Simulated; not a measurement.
# N2V2, r2SCAN +U with spin-orbit coupling: a self-consistent calculation at fixed positions

Program: an electronic-structure code (development build), plane waves with its own PAW datasets. The cell is a known structure type with other elements put in, at an estimated volume. It was generated, and needn't be a real material.

## Input

Lengths are in Å, energies in eV and positions fractional. Keys for the starting density, mixing and convergence are left out.

```yaml
crystal:
  lattice:
    - [0.0, 4.750242, 0.0]
    - [-1.371279, 2.375121, 2.685619]
    - [1.371279, 2.375121, 2.685619]
  atoms:
    - { symbol: "N", position: [0.0, 0.0, 0.0] }
    - { symbol: "N", position: [0.5, 0.5, 0.5] }
    - { symbol: V, position: [0.08335, 0.25005, 0.24995], spin: 2, spin_axis: [0.35724, 0.61876, 0.69965] }
    - { symbol: V, position: [0.58335, 0.75005, 0.74995], spin: 2, spin_axis: [0.35724, 0.61876, 0.69965] }
kpoints:
  mp_grid: { grid: [5, 7, 7], shift: [0.0, 0.5, 0.5] }
magnetization:
  noncollinear: true
  spin_orbit: true
scf:
  occupations: { method: fermi_dirac }
hamiltonian:
  pseudopotentials: { kind: paw_fr }
  xc: r2scan
  hubbard:
    projectors: all-electron-ortho-atomic
    sites: [{ species: V, l: d, u_eff: 5.15 }]
basis:
  ecutwfc: 500
```

## Result

- Free energy: -6597.5784 eV per cell, -1649.3946 eV per atom (its zero depends on the PAW datasets)
- Energy extrapolated to zero smearing: -6597.5781 eV per cell
- Valence electrons: 36
- k-points at the start of the run: 245 (the crystal's symmetry wasn't imposed)
- Spin: spinor wavefunctions
- Total spin moment of the cell: about (0.0, 0.0, 0.0) μB

Electrons near each atom are the smooth valence density's integral over a sphere (radii in Å: N 1.02, V 1.40). The spheres may overlap, only waves up to 11 Å⁻¹ are summed, and the values aren't ionic charges. The spin moments are the program's own, under a smooth weight round each atom that overlaps its neighbours', so an atom can show some of a neighbour's spin and they needn't add up to the total.

| Atom | Electrons | Spin moment (x, y, z), μB |
|---|---|---|
| N 1 | 5.18 | 0.00, 0.00, 0.00 |
| N 2 | 5.18 | 0.00, 0.00, 0.00 |
| V 3 | 13.00 | -0.54, -0.94, -1.06 |
| V 4 | 13.00 | 0.54, 0.94, 1.06 |

Eigenvalues of the Hubbard occupation matrices (spin and orbital together):

- V 3 3d: 0.11 0.13 0.17 0.20 0.21 0.23 0.28 0.29 0.92 0.94
- V 4 3d: 0.11 0.13 0.17 0.20 0.21 0.23 0.28 0.29 0.92 0.94

Long-wave Fourier components of the smooth valence density, as the integral over the cell of the density times exp(-iG·r), in electrons:

| h k l | d, Å | Re | Im |
|---|---|---|---|
| 0 1 1 | 2.686 | -8.80 | 0.00 |
| 0 0 1 | 2.443 | -0.04 | 0.00 |
| 0 1 0 | 2.443 | 0.04 | 0.00 |
| 1 0 1 | 2.375 | -1.28 | -11.9 |
| 1 1 0 | 2.375 | -1.28 | -11.9 |
| 2 1 1 | 2.375 | -1.26 | 11.9 |
| 1 0 -1 | 1.779 | 8.23 | 8.53 |
| 1 1 2 | 1.779 | 8.23 | 8.53 |
| 1 2 1 | 1.779 | 8.23 | 8.53 |
| 1 -1 0 | 1.779 | 8.23 | 8.53 |
| 2 0 0 | 1.779 | 8.17 | -8.49 |
| 2 2 2 | 1.779 | 8.17 | -8.49 |
| 2 0 1 | 1.703 | -0.07 | -0.05 |
| 2 1 0 | 1.703 | 0.07 | 0.05 |

This state isn't known to be the ground state.
